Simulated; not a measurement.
# Si2Os2Nd, r2SCAN: a self-consistent calculation at fixed positions

Program: an electronic-structure code (development build), plane waves with its own PAW datasets. The cell is a known structure type with other elements put in, at an estimated volume. It was generated, and needn't be a real material.

## Input

Lengths are in Å, energies in eV and positions fractional. Keys for the starting density, mixing and convergence are left out.

```yaml
crystal:
  lattice:
    - [0.0, 4.211358, 0.0]
    - [4.211358, 0.0, 0.0]
    - [2.105679, 2.105679, -4.935031]
  atoms:
    - { symbol: Si, position: [0.381, 0.381, 0.238] }
    - { symbol: Si, position: [0.619, 0.619, 0.762] }
    - { symbol: Os, position: [0.75, 0.25, 0.5] }
    - { symbol: Os, position: [0.25, 0.75, 0.5] }
    - { symbol: Nd, position: [0.0, 0.0, 0.0] }
kpoints:
  mp_grid: { grid: [5, 5, 4], shift: [0.5, 0.5, 0.5] }
magnetization:
  spin_polarized: false
scf:
  occupations: { method: fermi_dirac }
  lower_state_search: standard
hamiltonian:
  pseudopotentials: { kind: paw }
  xc: r2scan
basis:
  ecutwfc: 500
```

## Result

- Free energy: -31419.5436 eV per cell, -6283.9087 eV per atom (its zero depends on the PAW datasets)
- Energy extrapolated to zero smearing: -31419.3780 eV per cell
- Valence electrons: 54
- k-points at the start of the run: 30
- Spin: not polarised

Electrons near each atom are the smooth valence density's integral over a sphere (radii in Å: Si 1.40, Os 1.40, Nd 1.40). The spheres may overlap, only waves up to 11 Å⁻¹ are summed, and the values aren't ionic charges.

| Atom | Electrons |
|---|---|
| Si 1 | 3.93 |
| Si 2 | 3.93 |
| Os 3 | 14.98 |
| Os 4 | 14.98 |
| Nd 5 | 11.51 |

Long-wave Fourier components of the smooth valence density, as its integral over the cell times exp(-iG·r), in electrons:

| h k l | d, Å | Re | Im |
|---|---|---|---|
| 0 0 1 | 4.935 | -15.2 | 0.00 |
| 0 1 0 | 3.873 | 5.81 | 0.00 |
| 0 1 1 | 3.873 | 5.81 | 0.00 |
| 1 0 0 | 3.873 | 5.81 | 0.00 |
| 1 0 1 | 3.873 | 5.81 | 0.00 |
| 1 1 1 | 2.978 | -9.55 | 0.00 |
| 1 -1 0 | 2.978 | -9.55 | 0.00 |
| 0 1 2 | 2.593 | 6.06 | 0.00 |
| 0 1 -1 | 2.593 | 6.06 | 0.00 |
| 1 0 2 | 2.593 | 6.06 | 0.00 |
| 1 0 -1 | 2.593 | 6.06 | 0.00 |
| 1 1 0 | 2.550 | 20.2 | 0.00 |
| 1 1 2 | 2.550 | 20.2 | 0.00 |
| 1 -1 1 | 2.550 | 20.2 | 0.00 |

This state isn't known to be the ground state.
